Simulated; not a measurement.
# Sb4Na4Ti4O2, PBE +U: a self-consistent calculation at fixed positions

Program: an electronic-structure code (development build), plane waves with its own PAW datasets. The cell matches entry 1521710 of the Crystallography Open Database, at 0.999 times its volume per atom.

## Input

Lengths are in Å, energies in eV and positions fractional. Keys for the starting density, mixing and convergence are left out.

```yaml
crystal:
  lattice:
    - [0.0, 0.0, 16.55182264]
    - [-4.15106943, 4.15106943, 0.0]
    - [2.07553472, 2.07553472, -8.27591132]
  atoms:
    - { symbol: Sb, position: [0.12149, 0.0, 0.0] }
    - { symbol: Sb, position: [0.62149, 0.5, 0.0] }
    - { symbol: Sb, position: [0.37851, 0.5, 0.0] }
    - { symbol: Sb, position: [0.87851, 0.0, 0.0] }
    - { symbol: Na, position: [0.3188, 0.0, 0.0] }
    - { symbol: Na, position: [0.8188, 0.5, 0.0] }
    - { symbol: Na, position: [0.1812, 0.5, 0.0] }
    - { symbol: Na, position: [0.6812, 0.0, 0.0] }
    - { symbol: Ti, position: [0.25, 0.25, 0.5] }
    - { symbol: Ti, position: [0.75, 0.75, 0.5] }
    - { symbol: Ti, position: [0.25, 0.75, 0.5] }
    - { symbol: Ti, position: [0.75, 0.25, 0.5] }
    - { symbol: O, position: [0.0, 0.5, 0.0] }
    - { symbol: O, position: [0.5, 0.0, 0.0] }
kpoints:
  mp_grid: { grid: [3, 3, 6], shift: [0.5, 0.0, 0.5] }
magnetization:
  spin_polarized: true
scf:
  occupations: { method: fermi_dirac, width: 0.1393 }
hamiltonian:
  pseudopotentials: { kind: paw }
  xc: pbe
  hubbard: { projectors: atomic, sites: [{ species: Ti, l: d, u_eff: 4.8 }] }
basis:
  ecutwfc: 420
```

## Result

- Free energy: -43008.6560 eV per cell, -3072.0469 eV per atom (its zero depends on the PAW datasets)
- Energy extrapolated to zero smearing: -43008.5713 eV per cell
- Valence electrons: 156
- k-points at the start of the run: 27 (the crystal's symmetry wasn't imposed)
- Spin: collinear
- Total spin moment of the cell: about 4.6 μB

Electrons near each atom are the smooth valence density's integral over a sphere (radii in Å: Sb 1.40, Na 1.40, Ti 1.40, O 0.95). The spheres may overlap, only waves up to 11 Å⁻¹ are summed, and the values aren't ionic charges. The spin moments are the program's own, from other spheres that don't overlap.

| Atom | Electrons | Spin moment, μB |
|---|---|---|
| Sb 1 | 13.30 | -0.13 |
| Sb 2 | 13.30 | -0.13 |
| Sb 3 | 13.30 | -0.13 |
| Sb 4 | 13.30 | -0.13 |
| Na 5 | 8.31 | -0.02 |
| Na 6 | 8.31 | -0.02 |
| Na 7 | 8.31 | -0.02 |
| Na 8 | 8.31 | -0.02 |
| Ti 9 | 11.04 | 0.92 |
| Ti 10 | 11.04 | 0.92 |
| Ti 11 | 11.04 | 0.92 |
| Ti 12 | 11.04 | 0.92 |
| O 13 | 5.77 | -0.09 |
| O 14 | 5.77 | -0.09 |

Long-wave Fourier components of the smooth valence density, as its integral over the cell times exp(-iG·r), in electrons:

| h k l | d, Å | Re | Im |
|---|---|---|---|
| 2 0 -1 | 8.276 | 36.2 | 0.00 |
| 4 0 -2 | 4.138 | -3.26 | 0.00 |
| 1 1 0 | 4.026 | 9.36 | 0.00 |
| 1 1 -1 | 4.026 | 9.36 | 0.00 |
| 1 -1 0 | 4.026 | 9.36 | 0.00 |
| 1 -1 -1 | 4.026 | 9.36 | 0.00 |
| 3 1 -1 | 3.317 | -8.20 | 0.00 |
| 3 -1 -1 | 3.317 | -8.20 | 0.00 |
| 3 1 -2 | 3.317 | -8.20 | 0.00 |
| 3 -1 -2 | 3.317 | -8.19 | 0.00 |
| 0 0 1 | 2.935 | 41.5 | 0.00 |
| 0 2 0 | 2.935 | 41.5 | 0.00 |
| 2 0 0 | 2.766 | -34.0 | 0.00 |
| 2 0 -2 | 2.766 | -34.0 | 0.00 |

This state isn't known to be the ground state.
